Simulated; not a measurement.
# CI2H2, r2SCAN: a self-consistent calculation at fixed positions

Program: an electronic-structure code (development build), plane waves with its own PAW datasets. The system is an isolated atom, molecule or cluster in a periodic box.

## Input

Lengths are in Å, energies in eV and positions fractional. Keys for the starting density, mixing and convergence are left out.

```yaml
crystal:
  lattice:
    - [11.589937, 0.0, 0.0]
    - [0.0, 11.23623, 0.0]
    - [0.0, 0.0, 11.08146]
  atoms:
    - { symbol: C, position: [0.567785255, 0.470171237, 0.489035457] }
    - { symbol: I, position: [0.378820483, 0.45170363, 0.493371717] }
    - { symbol: I, position: [0.621179517, 0.609254553, 0.603797202] }
    - { symbol: H, position: [0.593052874, 0.491152282, 0.396202798] }
    - { symbol: H, position: [0.601723294, 0.390745447, 0.513116649] }
kpoints:
  mp_grid: { grid: [1, 1, 1], shift: [0.0, 0.0, 0.0] }
magnetization:
  spin_polarized: false
scf:
  occupations: { method: gaussian, width: 0.015 }
  lower_state_search: "off"
hamiltonian:
  pseudopotentials: { kind: paw }
  xc: r2scan
basis:
  ecutwfc: 500
```

## Result

- Free energy: -15338.7487 eV per cell, -3067.7497 eV per atom (its zero depends on the PAW datasets)
- Energy extrapolated to zero smearing: -15338.7487 eV per cell
- Valence electrons: 40
- k-points at the start of the run: 1
- Spin: not polarised

Electrons near each atom are the smooth valence density's integral over a sphere (radii in Å: C 1.06, I 1.40, H 0.66). The spheres may overlap, only waves up to 11 Å⁻¹ are summed, and the values aren't ionic charges.

| Atom | Electrons |
|---|---|
| C 1 | 4.22 |
| I 2 | 15.09 |
| I 3 | 15.14 |
| H 4 | 0.87 |
| H 5 | 0.98 |

Long-wave Fourier components of the smooth valence density, as its integral over the cell times exp(-iG·r), in electrons:

| h k l | d, Å | Re | Im |
|---|---|---|---|
| 1 0 0 | 11.590 | -28.7 | 2.56 |
| 0 1 0 | 11.236 | -33.6 | 4.13 |
| 0 0 1 | 11.082 | -34.7 | 8.46 |
| 1 1 0 | 8.067 | 14.8 | -3.10 |
| 1 -1 0 | 8.067 | 33.6 | 2.22 |
| 1 0 1 | 8.009 | 18.3 | -5.99 |
| 1 0 -1 | 8.009 | 31.6 | 5.56 |
| 0 1 1 | 7.890 | 23.2 | -8.00 |
| 0 1 -1 | 7.890 | 35.6 | 4.05 |
| 1 1 1 | 6.522 | -4.27 | 0.15 |
| 1 1 -1 | 6.522 | -22.8 | -0.38 |
| 1 -1 1 | 6.522 | -28.3 | 5.44 |
| 1 -1 -1 | 6.522 | -29.6 | -10.3 |
| 2 0 0 | 5.795 | 4.23 | -3.90 |

This state isn't known to be the ground state.
